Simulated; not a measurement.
# SnP, PBE: a self-consistent calculation at fixed positions

Program: an electronic-structure code (development build), plane waves with its own PAW datasets. The cell is a known structure type with other elements put in, then strained and with its atoms displaced. It was generated, and needn't be a real material.

## Input

Lengths are in Å, energies in eV and positions fractional. Keys for the starting density, mixing and convergence are left out.

```yaml
crystal:
  lattice:
    - [0.001729, 2.892189, 2.884229]
    - [2.891429, 0.005521, 2.880437]
    - [2.894317, 2.891285, 0.002633]
  atoms:
    - { symbol: Sn, position: [0.055625, 0.057735, 0.023713] }
    - { symbol: P, position: [0.238946, 0.240306, 0.277838] }
kpoints:
  mp_grid: { grid: [5, 5, 5], shift: [0.0, 0.5, 0.5] }
magnetization:
  spin_polarized: false
scf:
  occupations: { method: gaussian, width: 0.0269 }
  lower_state_search: "off"
hamiltonian:
  pseudopotentials: { kind: paw }
  xc: pbe
basis:
  ecutwfc: 420
```

## Result

- Free energy: -6777.7626 eV per cell, -3388.8813 eV per atom (its zero depends on the PAW datasets)
- Energy extrapolated to zero smearing: -6777.7624 eV per cell
- Valence electrons: 19
- k-points at the start of the run: 63
- Spin: not polarised

Electrons near each atom are the smooth valence density's integral over a sphere (radii in Å: Sn 1.40, P 1.39). The spheres may overlap, only waves up to 11 Å⁻¹ are summed, and the values aren't ionic charges.

| Atom | Electrons |
|---|---|
| Sn 1 | 12.60 |
| P 2 | 4.93 |

Long-wave Fourier components of the smooth valence density, as its integral over the cell times exp(-iG·r), in electrons:

| h k l | d, Å | Re | Im |
|---|---|---|---|
| 1 1 1 | 3.338 | 5.80 | -4.46 |
| 1 0 0 | 3.335 | 8.47 | -5.23 |
| 0 0 1 | 3.334 | 8.36 | -3.52 |
| 0 1 0 | 3.329 | 8.41 | -5.36 |
| 0 1 1 | 2.892 | 5.22 | -3.70 |
| 1 0 1 | 2.889 | 5.27 | -3.62 |
| 1 1 0 | 2.881 | 4.33 | -5.37 |
| 1 1 2 | 2.046 | 3.22 | -4.58 |
| 2 1 1 | 2.042 | 2.28 | -4.98 |
| 1 -1 0 | 2.042 | 5.79 | 0.07 |
| 1 0 -1 | 2.042 | 5.63 | -0.99 |
| 1 2 1 | 2.041 | 2.17 | -5.00 |
| 0 1 -1 | 2.038 | 5.63 | -1.06 |
| 1 2 2 | 1.744 | 0.87 | -4.11 |

This state isn't known to be the ground state.
